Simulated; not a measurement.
# O2Co2, a composed functional: a self-consistent calculation at fixed positions

Program: an electronic-structure code (development build), plane waves with its own PAW datasets. The cell is a known structure type with other elements put in, at an estimated volume. It was generated, and needn't be a real material.

## Input

Lengths are in Å, energies in eV and positions fractional. Keys for the starting density, mixing and convergence are left out.

```yaml
crystal:
  lattice:
    - [2.879822, 0.0, 0.0]
    - [0.0, 2.879822, 0.0]
    - [0.0, 0.0, 5.063528]
  atoms:
    - { symbol: O, position: [0.0, 0.0, 0.25], spin: 0.0 }
    - { symbol: O, position: [0.0, 0.0, 0.75], spin: 0.0 }
    - { symbol: Co, position: [0.5, 0.0, 0.0], spin: 3.0 }
    - { symbol: Co, position: [0.0, 0.5, 0.5], spin: -3.0 }
kpoints:
  mp_grid: { grid: [6, 6, 4], shift: [0, 0, 0] }
magnetization:
  spin_polarized: true
scf:
  occupations: { method: fermi_dirac, width: 0.0495 }
hamiltonian:
  pseudopotentials: { kind: paw }
  xc: { preset: r2scan0, exx: 0.363 }
basis:
  ecutwfc: 500
```

## Result

- Free energy: -11393.3274 eV per cell, -2848.3319 eV per atom (its zero depends on the PAW datasets)
- Energy extrapolated to zero smearing: -11393.3274 eV per cell
- Valence electrons: 46
- k-points at the start of the run: 48
- Spin: collinear
- Total spin moment of the cell: about 0.0 μB

Electrons near each atom are the smooth valence density's integral over a sphere (radii in Å: O 0.95, Co 1.39). The spheres may overlap, only waves up to 11 Å⁻¹ are summed, and the values aren't ionic charges. The spin moments are the program's own, from other spheres that don't overlap.

| Atom | Electrons | Spin moment, μB |
|---|---|---|
| O 1 | 5.91 | 0.00 |
| O 2 | 5.91 | 0.00 |
| Co 3 | 17.12 | 2.57 |
| Co 4 | 17.12 | -2.57 |

Long-wave Fourier components of the smooth valence density, as its integral over the cell times exp(-iG·r), in electrons:

| h k l | d, Å | Re | Im |
|---|---|---|---|
| 0 1 0 | 2.880 | 8.85 | 0.00 |
| 1 0 0 | 2.880 | 8.85 | 0.00 |
| 0 0 2 | 2.532 | 14.6 | 0.00 |
| 0 1 1 | 2.503 | 22.6 | 0.00 |
| 0 1 -1 | 2.503 | 22.6 | 0.00 |
| 1 0 1 | 2.503 | -22.6 | 0.00 |
| 1 0 -1 | 2.503 | -22.6 | 0.00 |
| 1 1 0 | 2.036 | -13.2 | 0.00 |
| 1 -1 0 | 2.036 | -13.2 | 0.00 |
| 0 1 2 | 1.901 | -5.74 | 0.00 |
| 0 1 -2 | 1.901 | -5.71 | 0.00 |
| 1 0 2 | 1.901 | -5.74 | 0.00 |
| 1 0 -2 | 1.901 | -5.71 | 0.00 |
| 1 -1 1 | 1.889 | -0.05 | 0.00 |

This state isn't known to be the ground state. A hybrid can settle in a wrong state on a partly filled d or f shell, so these values are doubtful.
